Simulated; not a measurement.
# Be2P2Li2, r2SCAN: a self-consistent calculation at fixed positions

Program: an electronic-structure code (development build), plane waves with its own PAW datasets. The cell is a crystal's, with a point defect. It was generated, and needn't be a real material. It carries a charge of +2 e.

## Input

Lengths are in Å, energies in eV and positions fractional. Keys for the starting density, mixing and convergence are left out.

```yaml
crystal:
  lattice:
    - [3.627139, 0.002868, 0.016202]
    - [0.002868, 3.642602, -0.004825]
    - [0.02702, -0.008046, 6.065422]
  atoms:
    - { symbol: Be, position: [0.996087, 0.996795, 0.011555] }
    - { symbol: P, position: [0.485001, 0.514129, 0.007215] }
    - { symbol: Li, position: [0.5143, 0.998088, 0.652902] }
    - { symbol: Li, position: [0.020911, 0.480441, 0.344653] }
    - { symbol: P, position: [0.500453, 0.99594, 0.216731] }
    - { symbol: Be, position: [0.990449, 0.499189, 0.77769] }
kpoints:
  mp_grid: { grid: [5, 5, 3], shift: [0.0, 0.5, 0.0] }
magnetization:
  spin_polarized: false
scf:
  occupations: { method: methfessel_paxton, width: 0.0108 }
  lower_state_search: "off"
hamiltonian:
  pseudopotentials: { kind: paw }
  xc: r2scan
total_charge: 2
basis:
  ecutwfc: 500
```

## Result

- Free energy: -2126.8497 eV per cell, -354.4749 eV per atom (its zero depends on the PAW datasets)
- Energy extrapolated to zero smearing: -2126.8496 eV per cell
- Valence electrons: 18
- k-points at the start of the run: 38
- Spin: not polarised

Electrons near each atom are the smooth valence density's integral over a sphere (radii in Å: Be 1.31, P 1.39, Li 1.40). The spheres may overlap, only waves up to 11 Å⁻¹ are summed, and the values aren't ionic charges.

| Atom | Electrons |
|---|---|
| Be 1 | 1.87 |
| P 2 | 4.67 |
| Li 3 | 2.52 |
| Li 4 | 2.55 |
| P 5 | 4.68 |
| Be 6 | 1.54 |

Long-wave Fourier components of the smooth valence density, as the integral over the cell of the density times exp(-iG·r), in electrons:

| h k l | d, Å | Re | Im |
|---|---|---|---|
| 0 0 1 | 6.065 | 3.51 | -2.66 |
| 0 1 0 | 3.643 | 0.31 | 0.07 |
| 1 0 0 | 3.627 | -3.26 | -0.24 |
| 0 1 -1 | 3.126 | -1.01 | -0.43 |
| 1 0 1 | 3.125 | -1.87 | -0.77 |
| 0 1 1 | 3.119 | -1.32 | 1.06 |
| 1 0 -1 | 3.101 | -1.07 | 0.59 |
| 0 0 2 | 3.033 | -1.25 | -0.64 |
| 1 1 0 | 2.572 | -3.28 | 0.12 |
| 1 -1 0 | 2.568 | -3.25 | 0.85 |
| 1 1 1 | 2.372 | 2.50 | 0.62 |
| 1 -1 1 | 2.372 | 2.83 | 0.49 |
| 1 1 -1 | 2.364 | 2.69 | -0.74 |
| 1 -1 -1 | 2.358 | 2.25 | -0.78 |

This state isn't known to be the ground state.
